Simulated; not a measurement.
# S2CuSc, PBEsol +U: a self-consistent calculation at fixed positions

Program: an electronic-structure code (development build), plane waves with its own PAW datasets. The cell matches entry 1527295 of the Crystallography Open Database, at 0.981 times its volume per atom.

## Input

Lengths are in Å, energies in eV and positions fractional. Keys for the starting density, mixing and convergence are left out.

```yaml
crystal:
  lattice:
    - [1.854677, 3.212393, 0.0]
    - [-1.854677, 3.212393, 0.0]
    - [0.0, 0.0, 6.058887]
  atoms:
    - { symbol: S, position: [0.3333, 0.3334, 0.776] }
    - { symbol: S, position: [0.6667, 0.6666, 0.2542] }
    - { symbol: Cu, position: [0.3333, 0.3334, 0.4126] }
    - { symbol: Sc, position: [0.0, 0.0, 0.0] }
kpoints:
  mp_grid: { grid: [6, 6, 3], shift: [0.0, 0.0, 0.0] }
magnetization:
  spin_polarized: false
scf:
  occupations: { method: gaussian, width: 0.0156 }
  lower_state_search: "off"
hamiltonian:
  pseudopotentials: { kind: paw }
  xc: pbesol
  hubbard:
    projectors: all-electron-ortho-atomic
    sites: [{ species: Cu, l: d, u_eff: 6.89 }]
basis:
  ecutwfc: 420
```

## Result

- Free energy: -10474.6582 eV per cell, -2618.6646 eV per atom (its zero depends on the PAW datasets)
- Energy extrapolated to zero smearing: -10474.6582 eV per cell
- Valence electrons: 42
- k-points at the start of the run: 34
- Spin: not polarised

Electrons near each atom are the smooth valence density's integral over a sphere (radii in Å: S 1.32, Cu 1.40, Sc 1.40). The spheres may overlap, only waves up to 11 Å⁻¹ are summed, and the values aren't ionic charges.

| Atom | Electrons |
|---|---|
| S 1 | 5.49 |
| S 2 | 5.50 |
| Cu 3 | 18.84 |
| Sc 4 | 9.61 |

Eigenvalues of the Hubbard occupation matrices (for one spin):

- Cu 3 3d: 0.98 0.99 0.99 0.99 0.99

Long-wave Fourier components of the smooth valence density, as its integral over the cell times exp(-iG·r), in electrons:

| h k l | d, Å | Re | Im |
|---|---|---|---|
| 0 0 1 | 6.059 | -5.14 | -9.20 |
| 0 1 0 | 3.212 | -3.86 | -13.0 |
| 1 0 0 | 3.212 | -3.85 | -13.0 |
| 1 1 0 | 3.212 | -3.85 | 13.0 |
| 0 0 2 | 3.029 | 7.83 | 14.1 |
| 0 1 1 | 2.838 | 9.49 | 13.8 |
| 0 1 -1 | 2.838 | 14.2 | 6.37 |
| 1 0 1 | 2.838 | 9.49 | 13.8 |
| 1 0 -1 | 2.838 | 14.2 | 6.38 |
| 1 1 1 | 2.838 | 14.2 | -6.38 |
| 1 1 -1 | 2.838 | 9.49 | -13.8 |
| 0 1 2 | 2.204 | 12.9 | -10.6 |
| 0 1 -2 | 2.204 | -6.87 | 0.80 |
| 1 0 2 | 2.204 | 12.9 | -10.6 |

This state isn't known to be the ground state.
